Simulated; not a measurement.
# IrNa2, r2SCAN +U: a self-consistent calculation at fixed positions

Program: an electronic-structure code (development build), plane waves with its own PAW datasets. The cell is a known structure type with other elements put in, at an estimated volume. It was generated, and needn't be a real material.

## Input

Lengths are in Å, energies in eV and positions fractional. Keys for the starting density, mixing and convergence are left out.

```yaml
crystal:
  lattice:
    - [3.231404, 0.0, 0.0]
    - [-1.615702, 2.798478, 0.0]
    - [-1.615702, 0.932826, 5.428534]
  atoms:
    - { symbol: Ir, position: [0.0, 0.0, 0.0] }
    - { symbol: Na, position: [0.25, 0.75, 0.75] }
    - { symbol: Na, position: [0.75, 0.25, 0.25] }
kpoints:
  mp_grid: { grid: [6, 6, 4], shift: [0.5, 0.5, 0.0] }
magnetization:
  spin_polarized: false
scf:
  occupations: { method: fermi_dirac, width: 0.1043 }
  lower_state_search: "off"
hamiltonian:
  pseudopotentials: { kind: paw }
  xc: r2scan
  hubbard:
    projectors: all-electron-ortho-atomic
    sites: [{ species: Ir, l: d, u_eff: 3.12 }]
basis:
  ecutwfc: 500
```

## Result

- Free energy: -14918.8714 eV per cell, -4972.9571 eV per atom (its zero depends on the PAW datasets)
- Energy extrapolated to zero smearing: -14918.8540 eV per cell
- Valence electrons: 35
- k-points at the start of the run: 45
- Spin: not polarised

Electrons near each atom are the smooth valence density's integral over a sphere (radii in Å: Ir 1.40, Na 1.40). The spheres may overlap, only waves up to 11 Å⁻¹ are summed, and the values aren't ionic charges.

| Atom | Electrons |
|---|---|
| Ir 1 | 16.28 |
| Na 2 | 9.27 |
| Na 3 | 9.27 |

Eigenvalues of the Hubbard occupation matrices (for one spin):

- Ir 1 5d: 0.79 0.86 0.89 0.97 0.97

Long-wave Fourier components of the smooth valence density, as its integral over the cell times exp(-iG·r), in electrons:

| h k l | d, Å | Re | Im |
|---|---|---|---|
| 0 0 1 | 5.428 | 14.6 | 0.00 |
| 0 1 0 | 2.758 | 9.30 | 0.00 |
| 1 0 0 | 2.758 | 9.30 | 0.00 |
| 1 -1 -1 | 2.758 | 9.33 | 0.00 |
| 0 0 2 | 2.714 | -3.85 | 0.00 |
| 1 0 -1 | 2.647 | -3.70 | 0.00 |
| 1 -1 0 | 2.647 | -3.67 | 0.00 |
| 0 1 1 | 2.647 | -3.70 | 0.00 |
| 0 1 -1 | 2.306 | 18.9 | 0.00 |
| 1 0 1 | 2.306 | 18.9 | 0.00 |
| 1 -1 -2 | 2.306 | 19.0 | 0.00 |
| 0 1 2 | 2.123 | 6.42 | 0.00 |
| 1 0 -2 | 2.123 | 6.42 | 0.00 |
| 1 -1 1 | 2.123 | 6.44 | 0.00 |

This state isn't known to be the ground state.
